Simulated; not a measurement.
# Fe2P2O6, r2SCAN: a self-consistent calculation at fixed positions

Program: an electronic-structure code (development build), plane waves with its own PAW datasets. The cell is a known structure type with other elements put in, at an estimated volume. It was generated, and needn't be a real material.

## Input

Lengths are in Å, energies in eV and positions fractional. Keys for the starting density, mixing and convergence are left out.

```yaml
crystal:
  lattice:
    - [4.67119169, 0.0, 0.0]
    - [-2.33559585, 4.04537264, 0.0]
    - [0.0, -2.69691176, 4.48046148]
  atoms:
    - { symbol: Fe, position: [0.0, 0.0, 0.0] }
    - { symbol: Fe, position: [0.5, 0.0, 0.5] }
    - { symbol: P, position: [0.25, 0.5, 0.75] }
    - { symbol: P, position: [0.75, 0.5, 0.25] }
    - { symbol: O, position: [0.5401, 0.5, 0.75] }
    - { symbol: O, position: [0.25, 0.7901, 0.75] }
    - { symbol: O, position: [0.9599, 0.2099, 0.75] }
    - { symbol: O, position: [0.4599, 0.5, 0.25] }
    - { symbol: O, position: [0.75, 0.2099, 0.25] }
    - { symbol: O, position: [0.0401, 0.7901, 0.25] }
kpoints:
  mp_grid: { grid: [5, 5, 4], shift: [0.0, 0.0, 0.0] }
magnetization:
  spin_polarized: false
scf:
  occupations: { method: fermi_dirac, width: 0.0538 }
  lower_state_search: "off"
hamiltonian:
  pseudopotentials: { kind: paw }
  xc: r2scan
basis:
  ecutwfc: 500
```

## Result

- Free energy: -13889.7473 eV per cell, -1388.9747 eV per atom (its zero depends on the PAW datasets)
- Energy extrapolated to zero smearing: -13889.7002 eV per cell
- Valence electrons: 78
- k-points at the start of the run: 33
- Spin: not polarised

Electrons near each atom are the smooth valence density's integral over a sphere (radii in Å: Fe 1.40, P 1.39, O 0.95). The spheres may overlap, only waves up to 11 Å⁻¹ are summed, and the values aren't ionic charges.

| Atom | Electrons |
|---|---|
| Fe 1 | 16.33 |
| Fe 2 | 16.33 |
| P 3 | 11.63 |
| P 4 | 11.63 |
| O 5 | 6.20 |
| O 6 | 6.20 |
| O 7 | 6.20 |
| O 8 | 6.20 |
| O 9 | 6.20 |
| O 10 | 6.20 |

Long-wave Fourier components of the smooth valence density, as its integral over the cell times exp(-iG·r), in electrons:

| h k l | d, Å | Re | Im |
|---|---|---|---|
| 0 1 0 | 3.466 | 15.6 | 0.00 |
| 1 0 -1 | 3.466 | 15.6 | 0.00 |
| 1 -1 1 | 3.466 | 15.6 | 0.00 |
| 0 1 -2 | 2.585 | 27.4 | 0.00 |
| 1 -1 -1 | 2.585 | 27.4 | 0.00 |
| 1 0 1 | 2.585 | 27.4 | 0.00 |
| 1 -2 1 | 2.336 | 10.9 | 0.00 |
| 1 1 -1 | 2.336 | 10.9 | 0.00 |
| 2 -1 0 | 2.336 | 11.0 | 0.00 |
| 0 0 2 | 2.240 | -3.91 | 0.00 |
| 1 -2 0 | 2.071 | -15.6 | 0.00 |
| 1 -2 2 | 2.071 | 15.6 | 0.00 |
| 1 1 0 | 2.071 | 15.6 | 0.00 |
| 1 1 -2 | 2.071 | -15.6 | 0.00 |

This state isn't known to be the ground state.
